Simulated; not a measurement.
# Ba2NNiO6, r2SCAN: a self-consistent calculation at fixed positions

Program: an electronic-structure code (development build), plane waves with its own PAW datasets. The cell is a known structure type with other elements put in, at an estimated volume. It was generated, and needn't be a real material.

## Input

Lengths are in Å, energies in eV and positions fractional. Keys for the starting density, mixing and convergence are left out.

```yaml
crystal:
  lattice:
    - [0.0, 3.967497, 3.967497]
    - [3.967497, 0.0, 3.967497]
    - [3.967497, 3.967497, 0.0]
  atoms:
    - { symbol: Ba, position: [0.25, 0.25, 0.25] }
    - { symbol: Ba, position: [0.75, 0.75, 0.75] }
    - { symbol: "N", position: [0.0, 0.0, 0.0] }
    - { symbol: Ni, position: [0.5, 0.5, 0.5] }
    - { symbol: O, position: [0.753, 0.247, 0.247] }
    - { symbol: O, position: [0.247, 0.753, 0.247] }
    - { symbol: O, position: [0.247, 0.753, 0.753] }
    - { symbol: O, position: [0.753, 0.247, 0.753] }
    - { symbol: O, position: [0.247, 0.247, 0.753] }
    - { symbol: O, position: [0.753, 0.753, 0.247] }
kpoints:
  mp_grid: { grid: [4, 4, 4], shift: [0.0, 0.0, 0.0] }
magnetization:
  spin_polarized: false
scf:
  occupations: { method: gaussian, width: 0.0598 }
  lower_state_search: "off"
hamiltonian:
  pseudopotentials: { kind: paw }
  xc: r2scan
basis:
  ecutwfc: 500
```

## Result

- Free energy: -21562.3625 eV per cell, -2156.2362 eV per atom (its zero depends on the PAW datasets)
- Energy extrapolated to zero smearing: -21562.3460 eV per cell
- Valence electrons: 79
- k-points at the start of the run: 8
- Spin: not polarised

Electrons near each atom are the smooth valence density's integral over a sphere (radii in Å: Ba 1.40, N 1.02, Ni 1.38, O 0.95). The spheres may overlap, only waves up to 11 Å⁻¹ are summed, and the values aren't ionic charges.

| Atom | Electrons |
|---|---|
| Ba 1 | 7.42 |
| Ba 2 | 7.42 |
| N 3 | 4.09 |
| Ni 4 | 17.87 |
| O 5 | 5.50 |
| O 6 | 5.50 |
| O 7 | 5.50 |
| O 8 | 5.50 |
| O 9 | 5.50 |
| O 10 | 5.50 |

Long-wave Fourier components of the smooth valence density, as its integral over the cell times exp(-iG·r), in electrons:

| h k l | d, Å | Re | Im |
|---|---|---|---|
| 1 1 1 | 4.581 | -11.0 | 0.00 |
| 0 1 0 | 4.581 | -11.0 | 0.00 |
| 1 0 0 | 4.581 | -11.0 | 0.00 |
| 0 0 1 | 4.581 | -11.0 | 0.00 |
| 0 1 1 | 3.967 | 18.2 | 0.00 |
| 1 0 1 | 3.967 | 18.2 | 0.00 |
| 1 1 0 | 3.967 | 18.2 | 0.00 |
| 1 1 2 | 2.805 | 13.2 | 0.00 |
| 1 2 1 | 2.805 | 13.2 | 0.00 |
| 1 -1 0 | 2.805 | 13.2 | 0.00 |
| 2 1 1 | 2.805 | 13.2 | 0.00 |
| 0 1 -1 | 2.805 | 13.2 | 0.00 |
| 1 0 -1 | 2.805 | 13.2 | 0.00 |
| 0 1 2 | 2.393 | -9.64 | 0.00 |

This state isn't known to be the ground state.
